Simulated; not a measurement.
# SiCs2F6, PBE: a self-consistent calculation at fixed positions

Program: an electronic-structure code (development build), plane waves with its own PAW datasets. The cell is disordered. It was generated, and needn't be a real material.

## Input

Lengths are in Å, energies in eV and positions fractional. Keys for the starting density, mixing and convergence are left out.

```yaml
crystal:
  lattice:
    - [4.771722, -0.214304, -0.102408]
    - [0.373964, 5.933517, -0.9441]
    - [0.663842, -0.373018, 6.844713]
  atoms:
    - { symbol: Si, position: [0.317584, 0.589129, 0.30522] }
    - { symbol: Cs, position: [0.475341, 0.058113, 0.653055] }
    - { symbol: Cs, position: [0.930754, 0.614303, 0.923909] }
    - { symbol: F, position: [0.545214, 0.288531, 0.137471] }
    - { symbol: F, position: [0.746392, 0.647004, 0.356731] }
    - { symbol: F, position: [0.889088, 0.12534, 0.015198] }
    - { symbol: F, position: [0.060929, 0.268743, 0.429035] }
    - { symbol: F, position: [0.999056, 0.763882, 0.521108] }
    - { symbol: F, position: [0.126997, 0.947224, 0.301784] }
kpoints:
  mp_grid: { grid: [4, 3, 3], shift: [0.0, 0.5, 0.5] }
magnetization:
  spin_polarized: false
scf:
  occupations: { method: fermi_dirac }
  lower_state_search: "off"
hamiltonian:
  pseudopotentials: { kind: paw }
  xc: pbe
basis:
  ecutwfc: 420
```

## Result

- Free energy: -16822.9527 eV per cell, -1869.2170 eV per atom (its zero depends on the PAW datasets)
- Energy extrapolated to zero smearing: -16822.9129 eV per cell
- Valence electrons: 64
- k-points at the start of the run: 19
- Spin: not polarised

Electrons near each atom are the smooth valence density's integral over a sphere (radii in Å: Si 1.40, Cs 1.40, F 0.96). The spheres may overlap, only waves up to 11 Å⁻¹ are summed, and the values aren't ionic charges.

| Atom | Electrons |
|---|---|
| Si 1 | 2.64 |
| Cs 2 | 6.69 |
| Cs 3 | 6.69 |
| F 4 | 6.53 |
| F 5 | 6.61 |
| F 6 | 6.54 |
| F 7 | 6.53 |
| F 8 | 6.64 |
| F 9 | 6.53 |

Long-wave Fourier components of the smooth valence density, as its integral over the cell times exp(-iG·r), in electrons:

| h k l | d, Å | Re | Im |
|---|---|---|---|
| 0 0 1 | 6.720 | -6.75 | -13.4 |
| 0 1 0 | 5.890 | 4.40 | -0.60 |
| 0 1 -1 | 4.964 | -0.30 | -11.6 |
| 1 0 0 | 4.760 | 14.4 | 5.03 |
| 1 0 1 | 4.047 | -5.37 | 4.73 |
| 0 1 1 | 4.037 | -3.10 | -7.28 |
| 1 1 0 | 3.772 | 0.01 | 1.80 |
| 1 0 -1 | 3.740 | -5.00 | 9.51 |
| 1 -1 0 | 3.635 | 4.23 | -13.6 |
| 1 -1 1 | 3.488 | -8.54 | -5.88 |
| 1 1 -1 | 3.386 | 14.5 | 13.4 |
| 0 0 2 | 3.360 | 7.96 | 5.41 |
| 0 1 -2 | 3.217 | 7.82 | 3.32 |
| 1 1 1 | 3.201 | 4.35 | -3.02 |

This state isn't known to be the ground state.
